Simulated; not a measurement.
# Os4Th2, r2SCAN with spin-orbit coupling: a self-consistent calculation at fixed positions

Program: an electronic-structure code (development build), plane waves with its own PAW datasets. The cell is strained, with displaced atoms. It was generated, and needn't be a real material.

## Input

Lengths are in Å, energies in eV and positions fractional. Keys for the starting density, mixing and convergence are left out.

```yaml
crystal:
  lattice:
    - [0.032649, 3.774273, 3.803149]
    - [3.85924, 0.010102, 3.825695]
    - [3.829139, 3.766718, 0.040203]
  atoms:
    - { symbol: Os, position: [0.66889, 0.63968, 0.573664] }
    - { symbol: Os, position: [0.160621, 0.587355, 0.67275] }
    - { symbol: Os, position: [0.644347, 0.630742, 0.096684] }
    - { symbol: Os, position: [0.696766, 0.126678, 0.567718] }
    - { symbol: Th, position: [0.0551, 0.016952, 0.988766] }
    - { symbol: Th, position: [0.271251, 0.256703, 0.256188] }
kpoints:
  mp_grid: { grid: [4, 4, 4], shift: [0.5, 0.5, 0.0] }
magnetization:
  noncollinear: true
  spin_orbit: true
scf:
  occupations: { method: fermi_dirac }
hamiltonian:
  pseudopotentials: { kind: paw_fr }
  xc: r2scan
basis:
  ecutwfc: 500
```

## Result

- Free energy: -71919.6410 eV per cell, -11986.6068 eV per atom (its zero depends on the PAW datasets)
- Energy extrapolated to zero smearing: -71919.5516 eV per cell
- Valence electrons: 88
- k-points at the start of the run: 32
- Spin: spinor wavefunctions, with every site's spin moment under 0.01 μB

Electrons near each atom are the smooth valence density's integral over a sphere (radii in Å: Os 1.40, Th 1.40). The spheres may overlap, only waves up to 11 Å⁻¹ are summed, and the values aren't ionic charges.

| Atom | Electrons |
|---|---|
| Os 1 | 15.10 |
| Os 2 | 15.16 |
| Os 3 | 15.15 |
| Os 4 | 15.14 |
| Th 5 | 8.81 |
| Th 6 | 8.81 |

Long-wave Fourier components of the smooth valence density, as its integral over the cell times exp(-iG·r), in electrons:

| h k l | d, Å | Re | Im |
|---|---|---|---|
| 1 1 1 | 4.415 | -11.7 | -9.95 |
| 0 1 0 | 4.399 | -11.4 | 8.28 |
| 1 0 0 | 4.365 | -5.37 | 12.2 |
| 0 0 1 | 4.353 | -11.0 | 7.86 |
| 0 1 1 | 3.828 | -3.58 | -0.23 |
| 1 1 0 | 3.794 | -1.44 | -1.81 |
| 1 0 1 | 3.765 | 4.33 | -2.06 |
| 1 2 1 | 2.717 | 5.59 | -0.72 |
| 1 1 2 | 2.685 | 4.39 | -7.91 |
| 1 -1 0 | 2.683 | 7.11 | 3.99 |
| 2 1 1 | 2.679 | 4.99 | -1.48 |
| 1 0 -1 | 2.673 | 1.91 | -10.0 |
| 0 1 -1 | 2.666 | 4.52 | 5.00 |
| 1 2 2 | 2.315 | 14.8 | -7.52 |

This state isn't known to be the ground state.
